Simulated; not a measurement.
# Y2Si2O7, a composed functional: a self-consistent calculation at fixed positions

Program: an electronic-structure code (development build), plane waves with its own PAW datasets. The cell is strained, with displaced atoms. It was generated, and needn't be a real material.

## Input

Lengths are in Å, energies in eV and positions fractional. Keys for the starting density, mixing and convergence are left out.

```yaml
crystal:
  lattice:
    - [3.402911, 4.518537, 0.026538]
    - [3.339766, -4.470128, 0.128521]
    - [0.837031, 0.059323, -4.543426]
  atoms:
    - { symbol: "Y", position: [0.287311, 0.69074, 0.973477] }
    - { symbol: "Y", position: [0.704323, 0.305815, 0.993595] }
    - { symbol: Si, position: [0.235475, 0.231723, 0.553573] }
    - { symbol: Si, position: [0.79908, 0.787179, 0.429162] }
    - { symbol: O, position: [0.006321, 0.01774, 0.517888] }
    - { symbol: O, position: [0.372913, 0.383857, 0.32238] }
    - { symbol: O, position: [0.641065, 0.614341, 0.716673] }
    - { symbol: O, position: [0.356137, 0.09027, 0.767208] }
    - { symbol: O, position: [0.9525, 0.632807, 0.23352] }
    - { symbol: O, position: [0.609634, 0.915347, 0.223252] }
    - { symbol: O, position: [0.109481, 0.370337, 0.733336] }
kpoints:
  mp_grid: { grid: [4, 4, 4], shift: [0.5, 0.0, 0.0] }
magnetization:
  spin_polarized: false
scf:
  occupations: { method: fermi_dirac }
  lower_state_search: "off"
hamiltonian:
  pseudopotentials: { kind: paw }
  xc: { exchange: r2scan, correlation: pbesol }
basis:
  ecutwfc: 500
```

## Result

- Free energy: -13021.0232 eV per cell, -1183.7294 eV per atom (its zero depends on the PAW datasets)
- Energy extrapolated to zero smearing: -13021.0232 eV per cell
- Valence electrons: 72
- k-points at the start of the run: 32
- Spin: not polarised

Electrons near each atom are the smooth valence density's integral over a sphere (radii in Å: Y 1.40, Si 1.40, O 0.95). The spheres may overlap, only waves up to 11 Å⁻¹ are summed, and the values aren't ionic charges.

| Atom | Electrons |
|---|---|
| Y 1 | 8.99 |
| Y 2 | 8.82 |
| Si 3 | 10.95 |
| Si 4 | 6.98 |
| O 5 | 6.14 |
| O 6 | 6.16 |
| O 7 | 5.95 |
| O 8 | 5.98 |
| O 9 | 5.95 |
| O 10 | 5.81 |
| O 11 | 6.10 |

Long-wave Fourier components of the smooth valence density, as the integral over the cell of the density times exp(-iG·r), in electrons:

| h k l | d, Å | Re | Im |
|---|---|---|---|
| 1 0 0 | 5.376 | -3.29 | -3.04 |
| 0 1 0 | 5.324 | -5.82 | -0.94 |
| 0 0 1 | 4.561 | 3.61 | 2.51 |
| 1 -1 0 | 4.493 | 3.23 | -0.28 |
| 1 0 1 | 3.750 | -0.87 | 1.78 |
| 0 1 1 | 3.674 | 0.59 | 1.88 |
| 1 1 0 | 3.329 | -4.44 | 1.13 |
| 0 1 -1 | 3.285 | -12.0 | 2.65 |
| 1 0 -1 | 3.257 | -12.9 | 1.61 |
| 1 -1 1 | 3.239 | -18.9 | 1.54 |
| 1 -1 -1 | 3.164 | -19.8 | -3.76 |
| 1 1 1 | 2.918 | 19.7 | 0.68 |
| 2 -1 0 | 2.742 | 4.43 | -1.00 |
| 1 -2 0 | 2.721 | 3.26 | 2.47 |

This state isn't known to be the ground state.
